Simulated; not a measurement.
# Tb2Te2, PBE: a self-consistent calculation at fixed positions

Program: an electronic-structure code (development build), plane waves with its own PAW datasets. The cell is strained, with displaced atoms. It was generated, and needn't be a real material.

## Input

Lengths are in Å, energies in eV and positions fractional. Keys for the starting density, mixing and convergence are left out.

```yaml
crystal:
  lattice:
    - [-3.010826, 0.001106, 3.008761]
    - [3.008929, -0.002084, 3.006864]
    - [-0.00319, 6.023008, -0.000978]
  atoms:
    - { symbol: Tb, position: [0.000276, 0.004525, 0.003874], spin: 6.0 }
    - { symbol: Tb, position: [0.445919, 0.498359, 0.466893], spin: -6.0 }
    - { symbol: Te, position: [0.984302, 0.002952, 0.516817] }
    - { symbol: Te, position: [0.58445, 0.542885, 0.039011] }
kpoints:
  mp_grid: { grid: [4, 4, 3], shift: [0.0, 0.0, 0.0] }
magnetization:
  spin_polarized: true
scf:
  occupations: { method: cold, width: 0.0185 }
hamiltonian:
  pseudopotentials: { kind: paw }
  xc: pbe
basis:
  ecutwfc: 420
```

## Result

- Free energy: -33851.3826 eV per cell, -8462.8457 eV per atom (its zero depends on the PAW datasets)
- Energy extrapolated to zero smearing: -33851.3828 eV per cell
- Valence electrons: 70
- k-points at the start of the run: 26
- Spin: collinear
- Total spin moment of the cell: about 0.0 μB

Electrons near each atom are the smooth valence density's integral over a sphere (radii in Å: Tb 1.40, Te 1.40). The spheres may overlap, only waves up to 11 Å⁻¹ are summed, and the values aren't ionic charges. The spin moments are the program's own, from other spheres that don't overlap.

| Atom | Electrons | Spin moment, μB |
|---|---|---|
| Tb 1 | 16.96 | 5.61 |
| Tb 2 | 16.96 | -5.60 |
| Te 3 | 14.37 | 0.01 |
| Te 4 | 14.47 | -0.01 |

Long-wave Fourier components of the smooth valence density, as its integral over the cell times exp(-iG·r), in electrons:

| h k l | d, Å | Re | Im |
|---|---|---|---|
| 0 0 1 | 6.023 | 0.02 | -5.70 |
| 1 0 0 | 4.256 | 2.43 | 2.47 |
| 0 1 0 | 4.254 | 0.42 | 2.44 |
| 1 0 1 | 3.477 | 5.61 | 13.9 |
| 0 1 -1 | 3.476 | 4.21 | -3.26 |
| 1 0 -1 | 3.475 | 4.98 | 2.83 |
| 0 1 1 | 3.473 | 5.57 | 8.69 |
| 0 0 2 | 3.011 | 39.8 | -2.30 |
| 1 -1 0 | 3.010 | 41.1 | 2.74 |
| 1 1 0 | 3.008 | 38.4 | -2.36 |
| 1 -1 1 | 2.693 | 0.43 | -9.65 |
| 1 1 -1 | 2.691 | -1.02 | -7.53 |
| 1 -1 -1 | 2.691 | 0.30 | -2.72 |
| 1 1 1 | 2.691 | -2.65 | -13.3 |

This state isn't known to be the ground state. An open f shell has many self-consistent states, and a run often ends in a higher one.
